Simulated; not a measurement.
# Si8Tm4, PBE: a self-consistent calculation at fixed positions

Program: an electronic-structure code (development build), plane waves with its own PAW datasets. The cell is strained, with displaced atoms. It was generated, and needn't be a real material.

## Input

Lengths are in Å, energies in eV and positions fractional. Keys for the starting density, mixing and convergence are left out.

```yaml
crystal:
  lattice:
    - [3.884812, -0.001084, -4.189999]
    - [-3.837737, 6.686091, 0.045224]
    - [3.827949, 0.022612, 4.137466]
  atoms:
    - { symbol: Si, position: [0.380562, 0.363201, 0.952287] }
    - { symbol: Si, position: [0.421668, 0.859378, 0.906713] }
    - { symbol: Si, position: [0.885879, 0.316331, 0.397564] }
    - { symbol: Si, position: [0.91423, 0.813124, 0.391965] }
    - { symbol: Si, position: [0.147219, 0.188635, 0.62416] }
    - { symbol: Si, position: [0.058473, 0.639856, 0.59544] }
    - { symbol: Si, position: [0.651763, 0.209067, 0.111987] }
    - { symbol: Si, position: [0.553635, 0.668862, 0.106491] }
    - { symbol: Tm, position: [0.96133, 0.973297, 0.022143] }
    - { symbol: Tm, position: [0.01161, 0.536587, 0.980229] }
    - { symbol: Tm, position: [0.495044, 0.987129, 0.465339] }
    - { symbol: Tm, position: [0.521174, 0.530874, 0.495933] }
kpoints:
  mp_grid: { grid: [4, 3, 4], shift: [0.5, 0.0, 0.0] }
magnetization:
  spin_polarized: false
scf:
  occupations: { method: fermi_dirac }
  lower_state_search: "off"
hamiltonian:
  pseudopotentials: { kind: paw }
  xc: pbe
basis:
  ecutwfc: 420
```

## Result

- Free energy: -56731.6250 eV per cell, -4727.6354 eV per atom (its zero depends on the PAW datasets)
- Energy extrapolated to zero smearing: -56731.0551 eV per cell
- Valence electrons: 124
- k-points at the start of the run: 24
- Spin: not polarised

Electrons near each atom are the smooth valence density's integral over a sphere (radii in Å: Si 1.40, Tm 1.40). The spheres may overlap, only waves up to 11 Å⁻¹ are summed, and the values aren't ionic charges.

| Atom | Electrons |
|---|---|
| Si 1 | 4.10 |
| Si 2 | 3.68 |
| Si 3 | 4.24 |
| Si 4 | 3.78 |
| Si 5 | 3.78 |
| Si 6 | 3.90 |
| Si 7 | 4.11 |
| Si 8 | 4.09 |
| Tm 9 | 21.02 |
| Tm 10 | 21.11 |
| Tm 11 | 21.00 |
| Tm 12 | 21.06 |

Long-wave Fourier components of the smooth valence density, as its integral over the cell times exp(-iG·r), in electrons:

| h k l | d, Å | Re | Im |
|---|---|---|---|
| 0 1 0 | 6.697 | -1.13 | 13.3 |
| 1 0 0 | 5.243 | -0.43 | 5.41 |
| 1 -1 0 | 5.242 | -0.17 | 1.09 |
| 0 0 1 | 5.197 | 0.75 | -6.18 |
| 0 1 -1 | 5.168 | 0.12 | 10.5 |
| 1 0 -1 | 4.163 | 55.3 | -4.07 |
| 1 -1 1 | 3.856 | 0.79 | -2.73 |
| 1 -1 -1 | 3.545 | -0.63 | -0.98 |
| 1 1 -1 | 3.527 | 1.15 | 22.2 |
| 1 1 0 | 3.514 | -1.62 | 4.45 |
| 1 -2 0 | 3.514 | -1.48 | 2.46 |
| 0 1 1 | 3.509 | 0.53 | -5.48 |
| 0 2 -1 | 3.482 | -3.09 | 6.04 |
| 1 0 1 | 3.350 | 63.0 | 4.91 |

This state isn't known to be the ground state.
